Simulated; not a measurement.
# C2H4Cl2F2, r2SCAN: a self-consistent calculation at fixed positions

Program: an electronic-structure code (development build), plane waves with its own PAW datasets. The cell is a slab in vacuum. It was generated, and needn't be a real material.

## Input

Lengths are in Å, energies in eV and positions fractional. Keys for the starting density, mixing and convergence are left out.

```yaml
crystal:
  lattice:
    - [6.822883, 0.0, 0.0]
    - [0.20647, 4.089188, 0.0]
    - [0.0, 0.0, 13.374722]
  atoms:
    - { symbol: C, position: [0.987956, 0.895137, 0.296176] }
    - { symbol: C, position: [0.764696, 0.360652, 0.049426] }
    - { symbol: H, position: [0.964923, 0.627223, 0.278325] }
    - { symbol: H, position: [0.804894, 0.114887, 0.073347] }
    - { symbol: H, position: [0.252358, 0.896906, 0.023919] }
    - { symbol: H, position: [0.513904, 0.417228, 0.323864] }
    - { symbol: Cl, position: [0.212806, 0.011521, 0.237715] }
    - { symbol: Cl, position: [0.562537, 0.507964, 0.119747] }
    - { symbol: F, position: [0.835292, 0.057282, 0.268226] }
    - { symbol: F, position: [0.924261, 0.547939, 0.083425] }
kpoints:
  mp_grid: { grid: [3, 5, 1], shift: [0.5, 0.5, 0.0] }
magnetization:
  spin_polarized: false
scf:
  occupations: { method: cold, width: 0.0277 }
  lower_state_search: "off"
hamiltonian:
  pseudopotentials: { kind: paw }
  xc: r2scan
basis:
  ecutwfc: 500
```

## Result

- Free energy: -4342.4025 eV per cell, -434.2402 eV per atom (its zero depends on the PAW datasets)
- Energy extrapolated to zero smearing: -4342.4025 eV per cell
- Valence electrons: 40
- k-points at the start of the run: 8
- Spin: not polarised

Electrons near each atom are the smooth valence density's integral over a sphere (radii in Å: C 1.06, H 0.66, Cl 1.28, F 0.96). The spheres may overlap, only waves up to 11 Å⁻¹ are summed, and the values aren't ionic charges.

| Atom | Electrons |
|---|---|
| C 1 | 4.73 |
| C 2 | 4.20 |
| H 3 | 0.80 |
| H 4 | 0.88 |
| H 5 | 0.43 |
| H 6 | 0.44 |
| Cl 7 | 6.22 |
| Cl 8 | 6.28 |
| F 9 | 6.92 |
| F 10 | 6.76 |

Long-wave Fourier components of the smooth valence density, as its integral over the cell times exp(-iG·r), in electrons:

| h k l | d, Å | Re | Im |
|---|---|---|---|
| 0 0 1 | 13.375 | 14.4 | -28.9 |
| 1 0 0 | 6.814 | 9.07 | 9.02 |
| 0 0 2 | 6.687 | -8.66 | -11.2 |
| 1 0 1 | 6.072 | 5.35 | -1.27 |
| 1 0 -1 | 6.072 | -3.94 | 13.4 |
| 1 0 2 | 4.773 | 0.17 | 4.47 |
| 1 0 -2 | 4.773 | -8.56 | 1.74 |
| 0 0 3 | 4.458 | 3.85 | -0.20 |
| 0 1 0 | 4.089 | 0.17 | -0.75 |
| 0 1 1 | 3.910 | -9.74 | -5.39 |
| 0 1 -1 | 3.910 | -9.09 | 4.27 |
| 1 0 3 | 3.731 | 10.6 | 6.26 |
| 1 0 -3 | 3.731 | -0.39 | -0.42 |
| 1 1 0 | 3.587 | 8.05 | -2.93 |

This state isn't known to be the ground state.
